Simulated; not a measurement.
# YRh3BGa6Tb2, PBE: a self-consistent calculation at fixed positions

Program: an electronic-structure code (development build), plane waves with its own PAW datasets. The cell is a stack of two films. It was generated, and needn't be a real material.

## Input

Lengths are in Å, energies in eV and positions fractional. Keys for the starting density, mixing and convergence are left out.

```yaml
crystal:
  lattice:
    - [4.356794, -0.006392, -0.043804]
    - [-0.006392, 4.316888, -0.011699]
    - [-0.137255, -0.036656, 13.534547]
  atoms:
    - { symbol: "Y", position: [0.651591, 0.167732, 0.235628] }
    - { symbol: Rh, position: [0.631472, 0.73956, 0.06656] }
    - { symbol: Rh, position: [0.128197, 0.207317, 0.08285] }
    - { symbol: Rh, position: [0.167423, 0.700347, 0.229712] }
    - { symbol: B, position: [0.133269, 0.738753, 0.079767] }
    - { symbol: Ga, position: [0.637184, 0.138813, 0.552496] }
    - { symbol: Ga, position: [0.632153, 0.137175, 0.901461] }
    - { symbol: Ga, position: [0.157498, 0.145955, 0.402001] }
    - { symbol: Ga, position: [0.158782, 0.123424, 0.720399] }
    - { symbol: Ga, position: [0.65, 0.646258, 0.396838] }
    - { symbol: Ga, position: [0.598725, 0.614042, 0.71275] }
    - { symbol: Tb, position: [0.151286, 0.628039, 0.556203] }
    - { symbol: Tb, position: [0.163031, 0.593154, 0.885118] }
kpoints:
  mp_grid: { grid: [4, 4, 2], shift: [0.0, 0.0, 0.0] }
magnetization:
  spin_polarized: false
scf:
  occupations: { method: fermi_dirac }
  lower_state_search: "off"
hamiltonian:
  pseudopotentials: { kind: paw }
  xc: pbe
basis:
  ecutwfc: 420
```

## Result

- Free energy: -65794.6295 eV per cell, -5061.1253 eV per atom (its zero depends on the PAW datasets)
- Energy extrapolated to zero smearing: -65793.7748 eV per cell
- Valence electrons: 181
- k-points at the start of the run: 20
- Spin: not polarised

Electrons near each atom are the smooth valence density's integral over a sphere (radii in Å: Y 1.40, Rh 1.40, B 1.15, Ga 1.40, Tb 1.40). The spheres may overlap, only waves up to 11 Å⁻¹ are summed, and the values aren't ionic charges.

| Atom | Electrons |
|---|---|
| Y 1 | 8.88 |
| Rh 2 | 16.18 |
| Rh 3 | 16.25 |
| Rh 4 | 16.22 |
| B 5 | 3.13 |
| Ga 6 | 11.93 |
| Ga 7 | 11.84 |
| Ga 8 | 11.93 |
| Ga 9 | 11.88 |
| Ga 10 | 11.91 |
| Ga 11 | 11.89 |
| Tb 12 | 16.99 |
| Tb 13 | 16.89 |

Long-wave Fourier components of the smooth valence density, as its integral over the cell times exp(-iG·r), in electrons:

| h k l | d, Å | Re | Im |
|---|---|---|---|
| 0 0 1 | 13.532 | 4.21 | -3.40 |
| 0 0 2 | 6.766 | 9.30 | -9.81 |
| 0 0 3 | 4.511 | -7.62 | -2.12 |
| 1 0 0 | 4.356 | 2.55 | -18.5 |
| 0 1 0 | 4.317 | -6.76 | 10.7 |
| 1 0 -1 | 4.171 | 0.31 | 4.38 |
| 1 0 1 | 4.122 | 1.62 | -5.32 |
| 0 1 -1 | 4.119 | -3.73 | 7.14 |
| 0 1 1 | 4.106 | 7.33 | -5.04 |
| 1 0 -2 | 3.697 | 1.13 | 9.37 |
| 0 1 -2 | 3.648 | -3.12 | 0.97 |
| 0 1 2 | 3.630 | 4.83 | -6.78 |
| 1 0 2 | 3.630 | -3.33 | 4.64 |
| 0 0 4 | 3.383 | -10.1 | -2.90 |

This state isn't known to be the ground state.
